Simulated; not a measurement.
# Hg4Se6Hf2, r2SCAN +U: a self-consistent calculation at fixed positions

Program: an electronic-structure code (development build), plane waves with its own PAW datasets. The cell is a known structure type with other elements put in, at an estimated volume. It was generated, and needn't be a real material.

## Input

Lengths are in Å, energies in eV and positions fractional. Keys for the starting density, mixing and convergence are left out.

```yaml
crystal:
  lattice:
    - [0.0, 4.132424, 0.0]
    - [10.289267, -2.066212, 0.0]
    - [0.916809, 0.0, -7.298234]
  atoms:
    - { symbol: Hg, position: [0.95292, 0.90584, 0.15249] }
    - { symbol: Hg, position: [0.04708, 0.09416, 0.84751] }
    - { symbol: Se, position: [0.41779, 0.83558, 0.36739] }
    - { symbol: Se, position: [0.58221, 0.16442, 0.63261] }
    - { symbol: Se, position: [0.24833, 0.49666, 0.78522] }
    - { symbol: Se, position: [0.75167, 0.50334, 0.21478] }
    - { symbol: Hg, position: [0.28786, 0.57572, 0.42929] }
    - { symbol: Hg, position: [0.71214, 0.42428, 0.57071] }
    - { symbol: Se, position: [0.91672, 0.83344, 0.82037] }
    - { symbol: Se, position: [0.08328, 0.16656, 0.17963] }
    - { symbol: Hf, position: [0.35375, 0.7075, 0.05456] }
    - { symbol: Hf, position: [0.64625, 0.2925, 0.94544] }
kpoints:
  mp_grid: { grid: [5, 2, 3], shift: [0.0, 0.0, 0.5] }
magnetization:
  spin_polarized: false
scf:
  occupations: { method: fermi_dirac }
  lower_state_search: "off"
hamiltonian:
  pseudopotentials: { kind: paw }
  xc: r2scan
  hubbard:
    projectors: all-electron-ortho-atomic
    sites: [{ species: Hf, l: d, u_eff: 5.16 }]
basis:
  ecutwfc: 500
```

## Result

- Free energy: -119638.9541 eV per cell, -9969.9128 eV per atom (its zero depends on the PAW datasets)
- Energy extrapolated to zero smearing: -119638.8833 eV per cell
- Valence electrons: 228
- k-points at the start of the run: 16
- Spin: not polarised

Electrons near each atom are the smooth valence density's integral over a sphere (radii in Å: Hg 1.40, Se 1.40, Hf 1.40). The spheres may overlap, only waves up to 11 Å⁻¹ are summed, and the values aren't ionic charges.

| Atom | Electrons |
|---|---|
| Hg 1 | 18.77 |
| Hg 2 | 18.77 |
| Se 3 | 15.08 |
| Se 4 | 15.08 |
| Se 5 | 15.10 |
| Se 6 | 15.10 |
| Hg 7 | 18.83 |
| Hg 8 | 18.83 |
| Se 9 | 15.02 |
| Se 10 | 15.02 |
| Hf 11 | 23.64 |
| Hf 12 | 23.64 |

Eigenvalues of the Hubbard occupation matrices (for one spin):

- Hf 11 5d: 0.09 0.14 0.21 0.22 0.63
- Hf 12 5d: 0.09 0.14 0.21 0.22 0.63

Long-wave Fourier components of the smooth valence density, as its integral over the cell times exp(-iG·r), in electrons:

| h k l | d, Å | Re | Im |
|---|---|---|---|
| 0 1 0 | 10.209 | -14.9 | 0.00 |
| 0 0 1 | 7.298 | 32.0 | 0.00 |
| 0 1 1 | 6.322 | 58.1 | 0.00 |
| 0 1 -1 | 5.615 | -10.6 | 0.00 |
| 0 2 0 | 5.104 | -5.05 | 0.00 |
| 0 2 1 | 4.452 | -34.2 | 0.00 |
| 1 0 0 | 4.050 | -2.57 | 0.00 |
| 1 -1 0 | 4.050 | -2.57 | 0.00 |
| 0 2 -1 | 3.958 | -34.4 | 0.00 |
| 0 0 2 | 3.649 | -1.76 | 0.00 |
| 0 1 2 | 3.581 | -27.2 | 0.00 |
| 1 0 1 | 3.579 | 11.4 | 0.00 |
| 1 -1 -1 | 3.579 | 11.4 | 0.00 |
| 1 1 0 | 3.532 | 70.1 | 0.00 |

This state isn't known to be the ground state.
